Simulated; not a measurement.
# Cr, a composed functional: a self-consistent calculation at fixed positions

Program: an electronic-structure code (development build), plane waves with its own PAW datasets. The system is an isolated atom, molecule or cluster in a periodic box.

## Input

Lengths are in Å, energies in eV and positions fractional. Keys for the starting density, mixing and convergence are left out.

```yaml
crystal:
  lattice:
    - [8.888246, 0.0, 0.0]
    - [0.0, 8.456673, 0.0]
    - [0.0, 0.0, 8.745663]
  atoms:
    - { symbol: Cr, position: [0.513, 0.916789, 0.768779] }
kpoints:
  mp_grid: { grid: [1, 1, 1], shift: [0.0, 0.0, 0.0] }
magnetization:
  spin_polarized: false
scf:
  occupations: { method: fermi_dirac, width: 0.0111 }
  lower_state_search: "off"
hamiltonian:
  pseudopotentials: { kind: paw }
  xc: { exchange: r2scan, correlation: pbe }
basis:
  ecutwfc: 500
```

## Result

- Free energy: -3373.1383 eV per cell, -3373.1383 eV per atom (its zero depends on the PAW datasets)
- Energy extrapolated to zero smearing: -3373.1353 eV per cell
- Valence electrons: 14
- k-points at the start of the run: 1
- Spin: not polarised

Electrons near each atom are the smooth valence density's integral over a sphere (radii in Å: Cr 1.40). The spheres may overlap, only waves up to 11 Å⁻¹ are summed, and the values aren't ionic charges.

| Atom | Electrons |
|---|---|
| Cr 1 | 12.42 |

Long-wave Fourier components of the smooth valence density, as its integral over the cell times exp(-iG·r), in electrons:

| h k l | d, Å | Re | Im |
|---|---|---|---|
| 1 0 0 | 8.888 | -13.1 | 1.07 |
| 0 0 1 | 8.746 | 1.54 | 13.0 |
| 0 1 0 | 8.457 | 11.3 | 6.50 |
| 1 0 1 | 6.234 | -2.45 | -12.1 |
| 1 0 -1 | 6.234 | -0.45 | 12.3 |
| 1 1 0 | 6.127 | -11.1 | -5.24 |
| 1 -1 0 | 6.127 | -10.1 | 6.98 |
| 0 1 1 | 6.079 | -4.83 | 11.3 |
| 0 1 -1 | 6.079 | 7.32 | -9.83 |
| 1 1 1 | 5.018 | 3.69 | -11.0 |
| 1 1 -1 | 5.018 | -6.17 | 9.85 |
| 1 -1 1 | 5.018 | -7.68 | -8.72 |
| 1 -1 -1 | 5.018 | 5.43 | 10.3 |
| 2 0 0 | 4.444 | 11.0 | -1.82 |

A later search on this cell and these settings reached a state 56 meV per atom lower, so the state above isn't the ground state.
